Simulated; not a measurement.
# Tl2Pd2, a composed functional: a self-consistent calculation at fixed positions

Program: an electronic-structure code (development build), plane waves with its own PAW datasets. The cell is a known structure type with other elements put in, then strained and with its atoms displaced. It was generated, and needn't be a real material.

## Input

Lengths are in Å, energies in eV and positions fractional. Keys for the starting density, mixing and convergence are left out.

```yaml
crystal:
  lattice:
    - [4.179164, -0.075683, 0.013275]
    - [-2.155126, 3.48901, -0.047077]
    - [0.017857, -0.062813, 5.516571]
  atoms:
    - { symbol: Tl, position: [0.333996, 0.67522, 0.258144] }
    - { symbol: Tl, position: [0.684578, 0.355557, 0.755506] }
    - { symbol: Pd, position: [0.981044, 0.002226, 0.004689] }
    - { symbol: Pd, position: [0.010061, 0.013544, 0.488856] }
kpoints:
  mp_grid: { grid: [3, 3, 2], shift: [0, 0, 0] }
magnetization:
  spin_polarized: false
scf:
  occupations: { method: fermi_dirac }
hamiltonian:
  pseudopotentials: { kind: paw }
  xc: { preset: r2scan0, exx: 0.233 }
basis:
  ecutwfc: 500
```

## Result

The hybrid ran on the mesh above. Its free energy and density were then corrected to a 5×5×3 mesh, by adding the change that an r2SCAN run showed between the two meshes.

- Free energy: -36882.4399 eV per cell, -9220.6100 eV per atom (its zero depends on the PAW datasets)
- Valence electrons: 62
- k-points at the start of the run: 10
- Spin: not polarised

Electrons near each atom are the smooth valence density's integral over a sphere (radii in Å: Tl 1.40, Pd 1.40). The spheres may overlap, only waves up to 11 Å⁻¹ are summed, and the values aren't ionic charges.

| Atom | Electrons |
|---|---|
| Tl 1 | 11.46 |
| Tl 2 | 11.41 |
| Pd 3 | 17.53 |
| Pd 4 | 17.53 |

Long-wave Fourier components of the smooth valence density, as its integral over the cell times exp(-iG·r), in electrons:

| h k l | d, Å | Re | Im |
|---|---|---|---|
| 0 0 1 | 5.515 | -0.14 | -1.56 |
| 1 -1 0 | 3.633 | 18.1 | 1.74 |
| 1 0 0 | 3.516 | 18.8 | 1.16 |
| 0 1 0 | 3.449 | 17.4 | -0.45 |
| 1 -1 1 | 3.058 | 12.2 | 0.09 |
| 1 -1 -1 | 3.010 | -12.0 | 1.52 |
| 1 0 -1 | 2.974 | 12.2 | 3.10 |
| 1 0 1 | 2.955 | -12.0 | 2.19 |
| 0 1 -1 | 2.955 | -11.2 | 2.59 |
| 0 1 1 | 2.894 | 11.1 | -1.88 |
| 0 0 2 | 2.758 | 9.03 | 1.97 |
| 1 -1 2 | 2.215 | 21.6 | 1.81 |
| 1 -1 -2 | 2.179 | 21.3 | 1.20 |
| 0 1 -2 | 2.178 | 21.5 | -1.55 |

This state isn't known to be the ground state.
